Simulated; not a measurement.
# Ge4Ag4Li8, PBE: a self-consistent calculation at fixed positions

Program: an electronic-structure code (development build), plane waves with its own PAW datasets. The cell is a slab in vacuum. It was generated, and needn't be a real material.

## Input

Lengths are in Å, energies in eV and positions fractional. Keys for the starting density, mixing and convergence are left out.

```yaml
crystal:
  lattice:
    - [14.25114, 0.0, 0.0]
    - [0.783138, -4.306593, 0.0]
    - [0.0, 0.0, 16.282938]
  atoms:
    - { symbol: Ge, position: [0.831408, 0.599681, 0.085379] }
    - { symbol: Ge, position: [0.131672, 0.898311, 0.180389] }
    - { symbol: Ge, position: [0.59619, 0.146647, 0.146553] }
    - { symbol: Ge, position: [0.401294, 0.273314, 0.078265] }
    - { symbol: Ag, position: [0.907601, 0.044541, 0.01681] }
    - { symbol: Ag, position: [0.089534, 0.974949, 0.007796] }
    - { symbol: Ag, position: [0.653139, 0.66549, 0.055774] }
    - { symbol: Ag, position: [0.325433, 0.844954, 0.195424] }
    - { symbol: Li, position: [0.757709, 0.120444, 0.131843] }
    - { symbol: Li, position: [0.194205, 0.414089, 0.10273] }
    - { symbol: Li, position: [0.681549, 0.782146, 0.204199] }
    - { symbol: Li, position: [0.287886, 0.828868, 0.034842] }
    - { symbol: Li, position: [0.487837, 0.773412, 0.059962] }
    - { symbol: Li, position: [0.483618, 0.725458, 0.215832] }
    - { symbol: Li, position: [0.029969, 0.406253, 0.077645] }
    - { symbol: Li, position: [0.959104, 0.97319, 0.153162] }
kpoints:
  mp_grid: { grid: [2, 4, 1], shift: [0.0, 0.5, 0.0] }
magnetization:
  spin_polarized: false
scf:
  occupations: { method: fermi_dirac }
  lower_state_search: "off"
hamiltonian:
  pseudopotentials: { kind: paw }
  xc: pbe
basis:
  ecutwfc: 420
```

## Result

- Free energy: -49174.7123 eV per cell, -3073.4195 eV per atom (its zero depends on the PAW datasets)
- Energy extrapolated to zero smearing: -49174.5962 eV per cell
- Valence electrons: 156
- k-points at the start of the run: 4
- Spin: not polarised

Electrons near each atom are the smooth valence density's integral over a sphere (radii in Å: Ge 1.40, Ag 1.40, Li 1.40). The spheres may overlap, only waves up to 11 Å⁻¹ are summed, and the values aren't ionic charges.

| Atom | Electrons |
|---|---|
| Ge 1 | 12.91 |
| Ge 2 | 12.69 |
| Ge 3 | 12.92 |
| Ge 4 | 12.69 |
| Ag 5 | 18.11 |
| Ag 6 | 18.07 |
| Ag 7 | 18.13 |
| Ag 8 | 17.99 |
| Li 9 | 3.04 |
| Li 10 | 2.69 |
| Li 11 | 3.07 |
| Li 12 | 2.59 |
| Li 13 | 3.00 |
| Li 14 | 2.72 |
| Li 15 | 2.94 |
| Li 16 | 2.84 |

Long-wave Fourier components of the smooth valence density, as its integral over the cell times exp(-iG·r), in electrons:

| h k l | d, Å | Re | Im |
|---|---|---|---|
| 0 0 1 | 16.283 | 115 | -79.0 |
| 1 0 0 | 14.021 | 4.93 | 0.33 |
| 1 0 1 | 10.625 | 3.87 | 22.4 |
| 1 0 -1 | 10.625 | 19.8 | -2.12 |
| 0 0 2 | 8.142 | 37.5 | -89.7 |
| 1 0 2 | 7.041 | 28.0 | 35.1 |
| 1 0 -2 | 7.041 | 19.2 | 10.9 |
| 2 0 0 | 7.011 | 0.43 | -4.60 |
| 2 0 1 | 6.439 | 3.41 | 5.02 |
| 2 0 -1 | 6.439 | 8.21 | -11.2 |
| 0 0 3 | 5.428 | -2.05 | -46.7 |
| 2 0 2 | 5.312 | 12.2 | 7.16 |
| 2 0 -2 | 5.312 | 16.8 | -4.98 |
| 1 0 3 | 5.062 | 52.2 | 18.8 |

This state isn't known to be the ground state.
